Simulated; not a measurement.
# HoC4Bi2Cl, a composed functional: a self-consistent calculation at fixed positions

Program: an electronic-structure code (development build), plane waves with its own PAW datasets. The cell is a known structure type with other elements put in, at an estimated volume. It was generated, and needn't be a real material.

## Input

Lengths are in Å, energies in eV and positions fractional. Keys for the starting density, mixing and convergence are left out.

```yaml
crystal:
  lattice:
    - [3.808188, 0.0, 0.0]
    - [0.0, 3.808188, 0.0]
    - [0.0, 0.0, 8.800479]
  atoms:
    - { symbol: Ho, position: [0.0, 0.0, 0.0] }
    - { symbol: C, position: [0.5, 0.0, 0.848] }
    - { symbol: C, position: [0.0, 0.5, 0.848] }
    - { symbol: C, position: [0.5, 0.0, 0.152] }
    - { symbol: C, position: [0.0, 0.5, 0.152] }
    - { symbol: Bi, position: [0.5, 0.5, 0.7196] }
    - { symbol: Bi, position: [0.5, 0.5, 0.2804] }
    - { symbol: Cl, position: [0.0, 0.0, 0.5] }
kpoints:
  mp_grid: { grid: [5, 5, 2], shift: [0.5, 0.5, 0.0] }
magnetization:
  spin_polarized: false
scf:
  occupations: { method: fermi_dirac }
  lower_state_search: "off"
hamiltonian:
  pseudopotentials: { kind: paw }
  xc:
    exchange: { pbe: { weight: 1.0, kappa: 1.015, mu: 0.2762 } }
    correlation: pbe
basis:
  ecutwfc: 420
```

## Result

- Free energy: -38496.5516 eV per cell, -4812.0690 eV per atom (its zero depends on the PAW datasets)
- Energy extrapolated to zero smearing: -38496.3078 eV per cell
- Valence electrons: 74
- k-points at the start of the run: 12
- Spin: not polarised

Electrons near each atom are the smooth valence density's integral over a sphere (radii in Å: Ho 1.40, C 1.06, Bi 1.40, Cl 1.28). The spheres may overlap, only waves up to 11 Å⁻¹ are summed, and the values aren't ionic charges.

| Atom | Electrons |
|---|---|
| Ho 1 | 19.51 |
| C 2 | 3.67 |
| C 3 | 3.67 |
| C 4 | 3.67 |
| C 5 | 3.67 |
| Bi 6 | 13.05 |
| Bi 7 | 13.05 |
| Cl 8 | 6.22 |

Long-wave Fourier components of the smooth valence density, as its integral over the cell times exp(-iG·r), in electrons:

| h k l | d, Å | Re | Im |
|---|---|---|---|
| 0 0 1 | 8.800 | 16.7 | 0.00 |
| 0 0 2 | 4.400 | -2.13 | 0.00 |
| 0 1 0 | 3.808 | 0.93 | 0.00 |
| 1 0 0 | 3.808 | 0.93 | 0.00 |
| 0 1 1 | 3.495 | 14.1 | 0.00 |
| 0 1 -1 | 3.495 | 14.1 | 0.00 |
| 1 0 1 | 3.495 | 14.1 | 0.00 |
| 1 0 -1 | 3.495 | 14.1 | 0.00 |
| 0 0 3 | 2.933 | 9.48 | 0.00 |
| 0 1 2 | 2.880 | 30.5 | 0.00 |
| 0 1 -2 | 2.880 | 30.5 | 0.00 |
| 1 0 2 | 2.880 | 30.5 | 0.00 |
| 1 0 -2 | 2.880 | 30.5 | 0.00 |
| 1 1 0 | 2.693 | 21.0 | 0.00 |

This state isn't known to be the ground state.
